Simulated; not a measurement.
# S, r2SCAN: a self-consistent calculation at fixed positions

Program: an electronic-structure code (development build), plane waves with its own PAW datasets. The system is an isolated atom, molecule or cluster in a periodic box.

## Input

Lengths are in Å, energies in eV and positions fractional. Keys for the starting density, mixing and convergence are left out.

```yaml
crystal:
  lattice:
    - [8.659393, 0.0, 0.0]
    - [0.0, 9.904981, 0.0]
    - [0.0, 0.0, 10.823764]
  atoms:
    - { symbol: S, position: [0.369335, 0.615419, 0.343388] }
kpoints:
  mp_grid: { grid: [1, 1, 1], shift: [0.0, 0.0, 0.0] }
magnetization:
  spin_polarized: false
scf:
  occupations: { method: gaussian, width: 0.1553 }
  lower_state_search: "off"
hamiltonian:
  pseudopotentials: { kind: paw }
  xc: r2scan
basis:
  ecutwfc: 500
```

## Result

- Free energy: -901.5645 eV per cell, -901.5645 eV per atom (its zero depends on the PAW datasets)
- Energy extrapolated to zero smearing: -901.4447 eV per cell
- Valence electrons: 6
- k-points at the start of the run: 1
- Spin: not polarised

Electrons near each atom are the smooth valence density's integral over a sphere (radii in Å: S 1.32). The spheres may overlap, only waves up to 11 Å⁻¹ are summed, and the values aren't ionic charges.

| Atom | Electrons |
|---|---|
| S 1 | 4.69 |

Long-wave Fourier components of the smooth valence density, as its integral over the cell times exp(-iG·r), in electrons:

| h k l | d, Å | Re | Im |
|---|---|---|---|
| 0 0 1 | 10.824 | -3.09 | -4.66 |
| 0 1 0 | 9.905 | -4.13 | 3.66 |
| 1 0 0 | 8.659 | -3.66 | -3.93 |
| 0 1 1 | 7.307 | 4.97 | 1.32 |
| 0 1 -1 | 7.307 | -0.71 | -5.09 |
| 1 0 1 | 6.762 | -1.16 | 4.87 |
| 1 0 -1 | 6.762 | 4.95 | -0.81 |
| 1 1 0 | 6.519 | 4.92 | 0.47 |
| 1 -1 0 | 6.519 | 0.12 | 4.94 |
| 1 1 1 | 5.585 | -2.17 | -4.07 |
| 1 1 -1 | 5.585 | -2.91 | 3.58 |
| 1 -1 1 | 5.585 | 3.78 | -2.65 |
| 1 -1 -1 | 5.585 | -3.90 | -2.46 |
| 0 0 2 | 5.412 | -1.75 | 4.18 |

This state isn't known to be the ground state.
